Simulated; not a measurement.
# W4As2Al2, RPBE with spin-orbit coupling: a self-consistent calculation at fixed positions

Program: an electronic-structure code (development build), plane waves with its own PAW datasets. The cell is a known structure type with other elements put in, at an estimated volume. It was generated, and needn't be a real material.

## Input

Lengths are in Å, energies in eV and positions fractional. Keys for the starting density, mixing and convergence are left out.

```yaml
crystal:
  lattice:
    - [3.270853, 0.0, 0.0]
    - [-1.635427, 2.832643, 0.0]
    - [0.0, 0.0, 14.006807]
  atoms:
    - { symbol: W, position: [0.3333, 0.6667, 0.075], spin: 1, spin_axis: [0.0, 0.0, 1.0] }
    - { symbol: W, position: [0.6666, 0.3333, 0.575], spin: 1, spin_axis: [0.0, 0.0, 1.0] }
    - { symbol: W, position: [0.3333, 0.6667, 0.425], spin: 1, spin_axis: [0.0, 0.0, 1.0] }
    - { symbol: W, position: [0.6667, 0.3334, 0.925], spin: 1, spin_axis: [0.0, 0.0, 1.0] }
    - { symbol: As, position: [0.3333, 0.6667, 0.25] }
    - { symbol: As, position: [0.6666, 0.3333, 0.75] }
    - { symbol: Al, position: [0.0, 0.0, 0.0] }
    - { symbol: Al, position: [0.0, 0.0, 0.5] }
kpoints:
  mp_grid: { grid: [6, 6, 2], shift: [0.0, 0.0, 0.5] }
magnetization:
  noncollinear: true
  spin_orbit: true
scf:
  occupations: { method: cold, width: 0.2465 }
hamiltonian:
  pseudopotentials: { kind: paw_fr }
  xc: rpbe
basis:
  ecutwfc: 420
```

## Result

- Free energy: -52474.5589 eV per cell, -6559.3199 eV per atom (its zero depends on the PAW datasets)
- Energy extrapolated to zero smearing: -52474.5599 eV per cell
- Valence electrons: 92
- k-points at the start of the run: 72
- Spin: spinor wavefunctions, with every site's spin moment under 0.01 μB

Electrons near each atom are the smooth valence density's integral over a sphere (radii in Å: W 1.40, As 1.40, Al 1.40). The spheres may overlap, only waves up to 11 Å⁻¹ are summed, and the values aren't ionic charges.

| Atom | Electrons |
|---|---|
| W 1 | 13.10 |
| W 2 | 13.10 |
| W 3 | 13.10 |
| W 4 | 13.10 |
| As 5 | 14.03 |
| As 6 | 14.03 |
| Al 7 | 5.33 |
| Al 8 | 5.33 |

Long-wave Fourier components of the smooth valence density, as its integral over the cell times exp(-iG·r), in electrons:

| h k l | d, Å | Re | Im |
|---|---|---|---|
| 0 0 2 | 7.003 | 6.19 | 0.00 |
| 0 0 4 | 3.502 | 13.5 | 0.00 |
| 0 1 0 | 2.833 | -22.4 | 0.00 |
| 1 -1 0 | 2.833 | -22.4 | -0.01 |
| 1 0 0 | 2.833 | -22.4 | -0.01 |
| 0 1 1 | 2.776 | 27.0 | 0.00 |
| 0 1 -1 | 2.776 | -27.0 | 0.00 |
| 1 -1 1 | 2.776 | 27.0 | 0.01 |
| 1 -1 -1 | 2.776 | -27.0 | -0.01 |
| 1 0 1 | 2.776 | -27.0 | 0.00 |
| 1 0 -1 | 2.776 | 27.0 | 0.01 |
| 0 1 2 | 2.626 | 2.39 | 0.00 |
| 0 1 -2 | 2.626 | 2.39 | 0.00 |
| 1 -1 2 | 2.626 | 2.39 | 0.00 |

This state isn't known to be the ground state.
